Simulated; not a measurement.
# Be2Sn2Ba3, a composed functional: a self-consistent calculation at fixed positions

Program: an electronic-structure code (development build), plane waves with its own PAW datasets. The cell is a known structure type with other elements put in, at an estimated volume. It was generated, and needn't be a real material.

## Input

Lengths are in Å, energies in eV and positions fractional. Keys for the starting density, mixing and convergence are left out.

```yaml
crystal:
  lattice:
    - [0.0, 0.0, 5.064215]
    - [4.448375, 0.0, 0.0]
    - [2.224188, 9.989963, -2.532107]
  atoms:
    - { symbol: Be, position: [0.4378, 0.0622, 0.8756] }
    - { symbol: Be, position: [0.5622, 0.9378, 0.1244] }
    - { symbol: Sn, position: [0.3629, 0.6371, 0.7258] }
    - { symbol: Sn, position: [0.6371, 0.3629, 0.2742] }
    - { symbol: Ba, position: [0.0, 0.5, 0.0] }
    - { symbol: Ba, position: [0.1829, 0.8171, 0.3658] }
    - { symbol: Ba, position: [0.8171, 0.1829, 0.6342] }
kpoints:
  mp_grid: { grid: [4, 4, 2], shift: [0.5, 0.0, 0.5] }
magnetization:
  spin_polarized: false
scf:
  occupations: { method: fermi_dirac }
  lower_state_search: "off"
hamiltonian:
  pseudopotentials: { kind: paw }
  xc: { exchange: r2scan, correlation: pbesol }
basis:
  ecutwfc: 500
```

## Result

- Free energy: -30209.1332 eV per cell, -4315.5905 eV per atom (its zero depends on the PAW datasets)
- Energy extrapolated to zero smearing: -30209.0775 eV per cell
- Valence electrons: 62
- k-points at the start of the run: 16
- Spin: not polarised

Electrons near each atom are the smooth valence density's integral over a sphere (radii in Å: Be 1.31, Sn 1.40, Ba 1.40). The spheres may overlap, only waves up to 11 Å⁻¹ are summed, and the values aren't ionic charges.

| Atom | Electrons |
|---|---|
| Be 1 | 1.49 |
| Be 2 | 1.49 |
| Sn 3 | 12.37 |
| Sn 4 | 12.37 |
| Ba 5 | 7.35 |
| Ba 6 | 7.39 |
| Ba 7 | 7.39 |

Long-wave Fourier components of the smooth valence density, as its integral over the cell times exp(-iG·r), in electrons:

| h k l | d, Å | Re | Im |
|---|---|---|---|
| 0 0 1 | 9.990 | -4.37 | 0.00 |
| 0 0 2 | 4.995 | -16.9 | 0.00 |
| 1 0 -1 | 4.909 | -5.75 | 0.00 |
| 1 0 0 | 4.909 | -5.76 | 0.00 |
| 0 1 0 | 4.342 | -13.0 | 0.00 |
| 0 1 1 | 4.342 | -13.0 | 0.00 |
| 1 0 1 | 4.031 | 11.7 | 0.00 |
| 1 0 -2 | 4.031 | 11.7 | 0.00 |
| 0 1 2 | 3.699 | 3.56 | 0.00 |
| 0 1 -1 | 3.699 | 3.56 | 0.00 |
| 1 1 0 | 3.342 | 20.6 | 0.00 |
| 1 -1 -1 | 3.342 | 20.6 | 0.00 |
| 0 0 3 | 3.330 | 18.0 | 0.00 |
| 1 1 1 | 3.170 | -12.4 | 0.00 |

This state isn't known to be the ground state.
